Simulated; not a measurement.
# SnW, PBE with spin-orbit coupling: a self-consistent calculation at fixed positions

Program: an electronic-structure code (development build), plane waves with its own PAW datasets. The cell is a known structure type with other elements put in, at an estimated volume. It was generated, and needn't be a real material.

## Input

Lengths are in Å, energies in eV and positions fractional. Keys for the starting density, mixing and convergence are left out.

```yaml
crystal:
  lattice:
    - [0.0, 2.34499316, 2.34499316]
    - [2.34499316, 0.0, 2.34499316]
    - [2.34499316, 2.34499316, 0.0]
  atoms:
    - { symbol: Sn, position: [0.5, 0.5, 0.5] }
    - { symbol: W, position: [0.0, 0.0, 0.0], spin: 0.12, spin_axis: [0.0, 0.70711, 0.70711] }
kpoints:
  mp_grid: { grid: [7, 7, 7], shift: [0.0, 0.0, 0.0] }
magnetization:
  noncollinear: true
  spin_orbit: true
scf:
  occupations: { method: methfessel_paxton, width: 0.0501 }
hamiltonian:
  pseudopotentials: { kind: paw_fr }
  xc: pbe
basis:
  ecutwfc: 420
```

## Result

- Free energy: -16426.3376 eV per cell, -8213.1688 eV per atom (its zero depends on the PAW datasets)
- Valence electrons: 28
- Spin: spinor wavefunctions
- Total spin moment of the cell: about (0.0, 0.1, 0.1) μB

Electrons near each atom are the smooth valence density's integral over a sphere (radii in Å: Sn 1.40, W 1.40). The spheres may overlap, only waves up to 11 Å⁻¹ are summed, and the values aren't ionic charges. The spin moments are the program's own, under a smooth weight round each atom that overlaps its neighbours', so an atom can show some of a neighbour's spin and they needn't add up to the total.

| Atom | Electrons | Spin moment (x, y, z), μB |
|---|---|---|
| Sn 1 | 14.07 | 0.00, 0.02, 0.02 |
| W 2 | 13.85 | 0.00, 0.06, 0.06 |

Long-wave Fourier components of the smooth valence density, as its integral over the cell times exp(-iG·r), in electrons:

| h k l | d, Å | Re | Im |
|---|---|---|---|
| 0 0 1 | 2.708 | -0.83 | 0.00 |
| 0 1 0 | 2.708 | -0.83 | 0.00 |
| 1 0 0 | 2.708 | -0.83 | 0.00 |
| 1 1 1 | 2.708 | -0.83 | 0.00 |
| 0 1 1 | 2.345 | 11.7 | 0.00 |
| 1 0 1 | 2.345 | 11.7 | 0.00 |
| 1 1 0 | 2.345 | 11.7 | 0.00 |
| 0 1 -1 | 1.658 | 6.35 | 0.00 |
| 1 0 -1 | 1.658 | 6.35 | 0.00 |
| 1 1 2 | 1.658 | 6.35 | 0.00 |
| 1 -1 0 | 1.658 | 6.35 | 0.00 |
| 1 2 1 | 1.658 | 6.35 | 0.00 |
| 2 1 1 | 1.658 | 6.35 | 0.00 |
| 0 1 2 | 1.414 | -1.43 | 0.00 |

This state isn't known to be the ground state.
